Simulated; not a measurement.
# Cr4F12, PBE +U: a self-consistent calculation at fixed positions

Program: an electronic-structure code (development build), plane waves with its own PAW datasets. The cell matches entry 2102659 of the Crystallography Open Database, at 1.048 times its volume per atom.

## Input

Lengths are in Å, energies in eV and positions fractional. Keys for the starting density, mixing and convergence are left out.

```yaml
crystal:
  lattice:
    - [2.35002613, 1.35679278, 4.45742533]
    - [-2.35002613, 1.35679278, 4.45742533]
    - [0.0, -5.4271508, 8.91485065]
  atoms:
    - { symbol: Cr, position: [0.0, 0.0, 0.0] }
    - { symbol: Cr, position: [0.0, 0.0, 0.5] }
    - { symbol: Cr, position: [0.5, 0.5, 0.25] }
    - { symbol: Cr, position: [0.5, 0.5, 0.75] }
    - { symbol: F, position: [0.909, 0.591, 0.125] }
    - { symbol: F, position: [0.909, 0.591, 0.625] }
    - { symbol: F, position: [0.25, 0.909, 0.2955] }
    - { symbol: F, position: [0.25, 0.909, 0.7955] }
    - { symbol: F, position: [0.591, 0.25, 0.4545] }
    - { symbol: F, position: [0.591, 0.25, 0.9545] }
    - { symbol: F, position: [0.091, 0.409, 0.375] }
    - { symbol: F, position: [0.091, 0.409, 0.875] }
    - { symbol: F, position: [0.75, 0.091, 0.2045] }
    - { symbol: F, position: [0.75, 0.091, 0.7045] }
    - { symbol: F, position: [0.409, 0.75, 0.0455] }
    - { symbol: F, position: [0.409, 0.75, 0.5455] }
kpoints:
  mp_grid: { grid: [5, 5, 3], shift: [0.0, 0.0, 0.0] }
magnetization:
  spin_polarized: true
scf:
  occupations: { method: fermi_dirac }
hamiltonian:
  pseudopotentials: { kind: paw }
  xc: pbe
  hubbard:
    projectors: all-electron-ortho-atomic
    sites: [{ species: Cr, l: d, u_eff: 3.13 }]
total_charge: -1
basis:
  ecutwfc: 420
```

## Result

- Free energy: -23204.6561 eV per cell, -1450.2910 eV per atom (its zero depends on the PAW datasets)
- Energy extrapolated to zero smearing: -23204.5868 eV per cell
- Valence electrons: 141
- k-points at the start of the run: 24
- Spin: collinear
- Total spin moment of the cell: about 13.0 μB

Electrons near each atom are the smooth valence density's integral over a sphere (radii in Å: Cr 1.40, F 0.96). The spheres may overlap, only waves up to 11 Å⁻¹ are summed, and the values aren't ionic charges. The spin moments are the program's own, from other spheres that don't overlap.

| Atom | Electrons | Spin moment, μB |
|---|---|---|
| Cr 1 | 14.37 | 2.59 |
| Cr 2 | 14.37 | 2.59 |
| Cr 3 | 14.37 | 2.59 |
| Cr 4 | 14.37 | 2.59 |
| F 5 | 6.80 | 0.01 |
| F 6 | 6.80 | 0.01 |
| F 7 | 6.80 | 0.01 |
| F 8 | 6.80 | 0.01 |
| F 9 | 6.80 | 0.01 |
| F 10 | 6.80 | 0.01 |
| F 11 | 6.80 | 0.01 |
| F 12 | 6.80 | 0.01 |
| F 13 | 6.80 | 0.01 |
| F 14 | 6.80 | 0.01 |
| F 15 | 6.80 | 0.01 |
| F 16 | 6.80 | 0.01 |

Long-wave Fourier components of the smooth valence density, as its integral over the cell times exp(-iG·r), in electrons:

| h k l | d, Å | Re | Im |
|---|---|---|---|
| 1 1 0 | 3.477 | 41.9 | 0.00 |
| 1 0 2 | 3.477 | 41.9 | 0.00 |
| 0 1 2 | 3.477 | 41.9 | 0.00 |
| 2 1 2 | 2.583 | 31.8 | 0.00 |
| 1 2 2 | 2.583 | 31.8 | 0.00 |
| 1 1 4 | 2.583 | 31.8 | 0.00 |
| 0 1 -2 | 2.350 | 3.22 | 0.00 |
| 1 0 -2 | 2.350 | 3.22 | 0.00 |
| 1 -1 0 | 2.350 | 3.24 | 0.00 |
| 2 2 4 | 2.229 | -23.8 | 0.00 |
| 2 1 0 | 2.079 | -43.2 | 0.00 |
| 1 2 0 | 2.079 | 43.2 | 0.00 |
| 1 0 4 | 2.079 | -43.3 | 0.00 |
| 0 1 4 | 2.079 | 43.3 | 0.00 |

This state isn't known to be the ground state.
